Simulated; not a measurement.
# Sb2Au4, PBE0: a self-consistent calculation at fixed positions

Program: an electronic-structure code (development build), plane waves with its own PAW datasets. The cell is a known structure type with other elements put in, then strained and with its atoms displaced. It was generated, and needn't be a real material.

## Input

Lengths are in Å, energies in eV and positions fractional. Keys for the starting density, mixing and convergence are left out.

```yaml
crystal:
  lattice:
    - [0.072639, 4.095236, 4.046314]
    - [4.022417, 0.100719, 4.018234]
    - [4.066749, 4.111488, 0.056386]
  atoms:
    - { symbol: Sb, position: [0.013031, 0.997709, 0.016147] }
    - { symbol: Sb, position: [0.286364, 0.188726, 0.247454] }
    - { symbol: Au, position: [0.639503, 0.596143, 0.638898] }
    - { symbol: Au, position: [0.109202, 0.628808, 0.650573] }
    - { symbol: Au, position: [0.591789, 0.617385, 0.169087] }
    - { symbol: Au, position: [0.672809, 0.117417, 0.66537] }
kpoints:
  mp_grid: { grid: [2, 3, 2], shift: [0, 0, 0] }
magnetization:
  spin_polarized: false
scf:
  occupations: { method: fermi_dirac, width: 0.0446 }
hamiltonian:
  pseudopotentials: { kind: paw }
  xc: pbe0
basis:
  ecutwfc: 420
```

## Result

The hybrid ran on the mesh above. Its free energy and density were then corrected to a 4×4×4 mesh, by adding the change that a PBE run showed between the two meshes.

- Free energy: -65572.4527 eV per cell, -10928.7421 eV per atom (its zero depends on the PAW datasets)
- Valence electrons: 106
- k-points at the start of the run: 8
- Spin: not polarised

Electrons near each atom are the smooth valence density's integral over a sphere (radii in Å: Sb 1.40, Au 1.40). The spheres may overlap, only waves up to 11 Å⁻¹ are summed, and the values aren't ionic charges.

| Atom | Electrons |
|---|---|
| Sb 1 | 12.80 |
| Sb 2 | 12.84 |
| Au 3 | 17.86 |
| Au 4 | 17.87 |
| Au 5 | 17.85 |
| Au 6 | 17.94 |

Long-wave Fourier components of the smooth valence density, as its integral over the cell times exp(-iG·r), in electrons:

| h k l | d, Å | Re | Im |
|---|---|---|---|
| 1 1 1 | 4.732 | -17.4 | -4.43 |
| 0 0 1 | 4.644 | -7.46 | 11.3 |
| 1 0 0 | 4.620 | -9.03 | 11.8 |
| 0 1 0 | 4.577 | -7.33 | 9.25 |
| 1 0 1 | 4.051 | -8.24 | 2.62 |
| 0 1 1 | 4.007 | 5.72 | -5.49 |
| 1 1 0 | 4.003 | 7.53 | -2.35 |
| 1 1 2 | 2.891 | 13.7 | -7.01 |
| 2 1 1 | 2.878 | 13.0 | -7.82 |
| 1 2 1 | 2.841 | 16.6 | 5.09 |
| 1 0 -1 | 2.823 | 18.0 | -10.4 |
| 0 1 -1 | 2.818 | 16.6 | 1.59 |
| 1 -1 0 | 2.808 | 15.2 | -4.35 |
| 2 1 2 | 2.473 | 26.7 | -23.7 |

This state isn't known to be the ground state.
